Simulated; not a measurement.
# Mg2PbSiS4, PBE: a self-consistent calculation at fixed positions

Program: an electronic-structure code (development build), plane waves with its own PAW datasets. The cell is a known structure type with other elements put in, at an estimated volume. It was generated, and needn't be a real material.

## Input

Lengths are in Å, energies in eV and positions fractional. Keys for the starting density, mixing and convergence are left out.

```yaml
crystal:
  lattice:
    - [-3.264637, 3.264637, 3.907025]
    - [3.264637, -3.264637, 3.907025]
    - [3.264637, 3.264637, -3.907025]
  atoms:
    - { symbol: Mg, position: [0.75, 0.25, 0.5] }
    - { symbol: Mg, position: [0.25, 0.75, 0.5] }
    - { symbol: Pb, position: [0.5, 0.5, 0.0] }
    - { symbol: Si, position: [0.0, 0.0, 0.0] }
    - { symbol: S, position: [0.34781, 0.34781, 0.38182] }
    - { symbol: S, position: [0.65219, 0.03401, 0.0] }
    - { symbol: S, position: [0.96599, 0.96599, 0.61818] }
    - { symbol: S, position: [0.03401, 0.65219, 0.0] }
kpoints:
  mp_grid: { grid: [4, 4, 4], shift: [0.0, 0.0, 0.0] }
magnetization:
  spin_polarized: false
scf:
  occupations: { method: gaussian, width: 0.0251 }
  lower_state_search: "off"
hamiltonian:
  pseudopotentials: { kind: paw }
  xc: pbe
basis:
  ecutwfc: 420
```

## Result

- Free energy: -20002.6257 eV per cell, -2500.3282 eV per atom (its zero depends on the PAW datasets)
- Energy extrapolated to zero smearing: -20002.6246 eV per cell
- Valence electrons: 62
- k-points at the start of the run: 13
- Spin: not polarised

Electrons near each atom are the smooth valence density's integral over a sphere (radii in Å: Mg 1.40, Pb 1.40, Si 1.40, S 1.32). The spheres may overlap, only waves up to 11 Å⁻¹ are summed, and the values aren't ionic charges.

| Atom | Electrons |
|---|---|
| Mg 1 | 9.03 |
| Mg 2 | 9.03 |
| Pb 3 | 11.90 |
| Si 4 | 4.04 |
| S 5 | 5.48 |
| S 6 | 5.48 |
| S 7 | 5.48 |
| S 8 | 5.48 |

Long-wave Fourier components of the smooth valence density, as its integral over the cell times exp(-iG·r), in electrons:

| h k l | d, Å | Re | Im |
|---|---|---|---|
| 0 1 0 | 5.010 | -4.80 | 0.00 |
| 0 1 -1 | 5.010 | -4.80 | 0.00 |
| 1 0 0 | 5.010 | -4.80 | 0.00 |
| 1 0 -1 | 5.010 | -4.80 | 0.00 |
| 1 -1 0 | 4.617 | -1.62 | 0.00 |
| 0 0 1 | 4.617 | -1.62 | 0.00 |
| 1 1 -1 | 3.907 | -10.3 | 0.00 |
| 1 -1 -1 | 3.265 | 15.0 | 0.00 |
| 1 -1 1 | 3.265 | 15.0 | 0.00 |
| 0 2 -1 | 2.982 | 22.0 | -8.43 |
| 1 1 0 | 2.982 | 22.0 | 8.43 |
| 1 1 -2 | 2.982 | 22.0 | 8.43 |
| 2 0 -1 | 2.982 | 22.0 | -8.43 |
| 0 1 1 | 2.735 | -7.29 | 4.76 |

This state isn't known to be the ground state.
